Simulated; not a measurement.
# O4Zr2, BLYP: a self-consistent calculation at fixed positions

Program: an electronic-structure code (development build), plane waves with its own PAW datasets. The cell is strained, with displaced atoms. It was generated, and needn't be a real material.

## Input

Lengths are in Å, energies in eV and positions fractional. Keys for the starting density, mixing and convergence are left out.

```yaml
crystal:
  lattice:
    - [3.52418916, 0.03191741, 0.00143476]
    - [0.03191741, 3.56699414, -0.01214713]
    - [0.00207, -0.01752525, 5.2276599]
  atoms:
    - { symbol: O, position: [0.9992515, 0.47546229, 0.04530284] }
    - { symbol: O, position: [0.98136782, 0.51671199, 0.54586989] }
    - { symbol: O, position: [0.48967975, 0.99641192, 0.45930644] }
    - { symbol: O, position: [0.50393932, 0.98630773, 0.95365402] }
    - { symbol: Zr, position: [0.99887639, 0.02629089, 0.99887967] }
    - { symbol: Zr, position: [0.51028716, 0.49010145, 0.4902382] }
kpoints:
  mp_grid: { grid: [5, 5, 4], shift: [0.0, 0.0, 0.0] }
magnetization:
  spin_polarized: false
scf:
  occupations: { method: tetrahedron }
  lower_state_search: "off"
hamiltonian:
  pseudopotentials: { kind: paw }
  xc: blyp
basis:
  ecutwfc: 420
```

## Result

- Free energy: -10668.7213 eV per cell, -1778.1202 eV per atom (its zero depends on the PAW datasets)
- Valence electrons: 48
- k-points at the start of the run: 51
- Spin: not polarised

Electrons near each atom are the smooth valence density's integral over a sphere (radii in Å: O 0.95, Zr 1.40). The spheres may overlap, only waves up to 11 Å⁻¹ are summed, and the values aren't ionic charges.

| Atom | Electrons |
|---|---|
| O 1 | 6.15 |
| O 2 | 6.11 |
| O 3 | 6.08 |
| O 4 | 6.09 |
| Zr 5 | 12.55 |
| Zr 6 | 12.32 |

Long-wave Fourier components of the smooth valence density, as its integral over the cell times exp(-iG·r), in electrons:

| h k l | d, Å | Re | Im |
|---|---|---|---|
| 0 0 1 | 5.228 | -0.03 | -0.28 |
| 0 1 0 | 3.567 | 0.04 | -1.30 |
| 1 0 0 | 3.524 | -0.02 | 0.91 |
| 0 1 -1 | 2.955 | 12.1 | -1.98 |
| 0 1 1 | 2.937 | 11.1 | -0.92 |
| 1 0 1 | 2.923 | 11.4 | -0.18 |
| 1 0 -1 | 2.921 | 11.9 | -0.69 |
| 0 0 2 | 2.614 | 24.7 | 0.55 |
| 1 1 0 | 2.530 | -6.67 | -2.07 |
| 1 -1 0 | 2.484 | -6.59 | 0.20 |
| 1 1 -1 | 2.281 | 0.21 | -0.69 |
| 1 1 1 | 2.273 | -0.12 | -1.43 |
| 1 -1 1 | 2.248 | 0.20 | 2.68 |
| 1 -1 -1 | 2.239 | -0.21 | 3.33 |

This state isn't known to be the ground state.
